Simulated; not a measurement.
# Pb2Ge4O8, PBEsol: a self-consistent calculation at fixed positions

Program: an electronic-structure code (development build), plane waves with its own PAW datasets. The cell is a known structure type with other elements put in, at an estimated volume. It was generated, and needn't be a real material.

## Input

Lengths are in Å, energies in eV and positions fractional. Keys for the starting density, mixing and convergence are left out.

```yaml
crystal:
  lattice:
    - [-8.569975, 0.0, 0.0]
    - [0.0, 0.0, 5.216941]
    - [0.0, 4.709239, 2.608471]
  atoms:
    - { symbol: Pb, position: [0.75, 0.9697, 0.0564] }
    - { symbol: Pb, position: [0.25, 0.0261, 0.9436] }
    - { symbol: Ge, position: [0.9476, 0.2871, 0.3452] }
    - { symbol: Ge, position: [0.0524, 0.6323, 0.6548] }
    - { symbol: Ge, position: [0.5524, 0.2871, 0.3452] }
    - { symbol: Ge, position: [0.4476, 0.6323, 0.6548] }
    - { symbol: O, position: [0.9405, 0.631, 0.3652] }
    - { symbol: O, position: [0.0595, 0.9962, 0.6348] }
    - { symbol: O, position: [0.5595, 0.631, 0.3652] }
    - { symbol: O, position: [0.4405, 0.9962, 0.6348] }
    - { symbol: O, position: [0.0, 0.3257, 0.0] }
    - { symbol: O, position: [0.5, 0.3257, 0.0] }
    - { symbol: O, position: [0.75, 0.1309, 0.3812] }
    - { symbol: O, position: [0.25, 0.5121, 0.6188] }
kpoints:
  mp_grid: { grid: [2, 4, 4], shift: [0.0, 0.0, 0.5] }
magnetization:
  spin_polarized: false
scf:
  occupations: { method: fermi_dirac }
  lower_state_search: "off"
hamiltonian:
  pseudopotentials: { kind: paw }
  xc: pbesol
basis:
  ecutwfc: 420
```

## Result

- Free energy: -45005.7664 eV per cell, -3214.6976 eV per atom (its zero depends on the PAW datasets)
- Energy extrapolated to zero smearing: -45005.7236 eV per cell
- Valence electrons: 132
- k-points at the start of the run: 12
- Spin: not polarised

Electrons near each atom are the smooth valence density's integral over a sphere (radii in Å: Pb 1.40, Ge 1.40, O 0.95). The spheres may overlap, only waves up to 11 Å⁻¹ are summed, and the values aren't ionic charges.

| Atom | Electrons |
|---|---|
| Pb 1 | 11.95 |
| Pb 2 | 11.95 |
| Ge 3 | 14.19 |
| Ge 4 | 14.19 |
| Ge 5 | 14.19 |
| Ge 6 | 14.19 |
| O 7 | 5.72 |
| O 8 | 5.72 |
| O 9 | 5.72 |
| O 10 | 5.72 |
| O 11 | 5.73 |
| O 12 | 5.73 |
| O 13 | 5.74 |
| O 14 | 5.74 |

Long-wave Fourier components of the smooth valence density, as its integral over the cell times exp(-iG·r), in electrons:

| h k l | d, Å | Re | Im |
|---|---|---|---|
| 0 0 1 | 4.709 | -17.7 | 0.00 |
| 0 1 0 | 4.564 | -3.61 | -9.97 |
| 0 1 1 | 4.564 | -3.61 | -9.97 |
| 2 0 0 | 4.285 | 30.9 | 0.00 |
| 1 0 1 | 4.127 | 31.0 | 0.00 |
| 1 0 -1 | 4.127 | -31.0 | 0.00 |
| 1 1 0 | 4.028 | 10.3 | 5.39 |
| 1 1 1 | 4.028 | -10.3 | -5.39 |
| 1 -1 0 | 4.028 | -10.3 | 5.39 |
| 1 -1 -1 | 4.028 | 10.3 | -5.39 |
| 2 0 1 | 3.169 | -25.1 | 0.00 |
| 2 0 -1 | 3.169 | -25.1 | 0.00 |
| 2 1 0 | 3.124 | -29.8 | -3.84 |
| 2 1 1 | 3.124 | -29.8 | -3.84 |

This state isn't known to be the ground state.
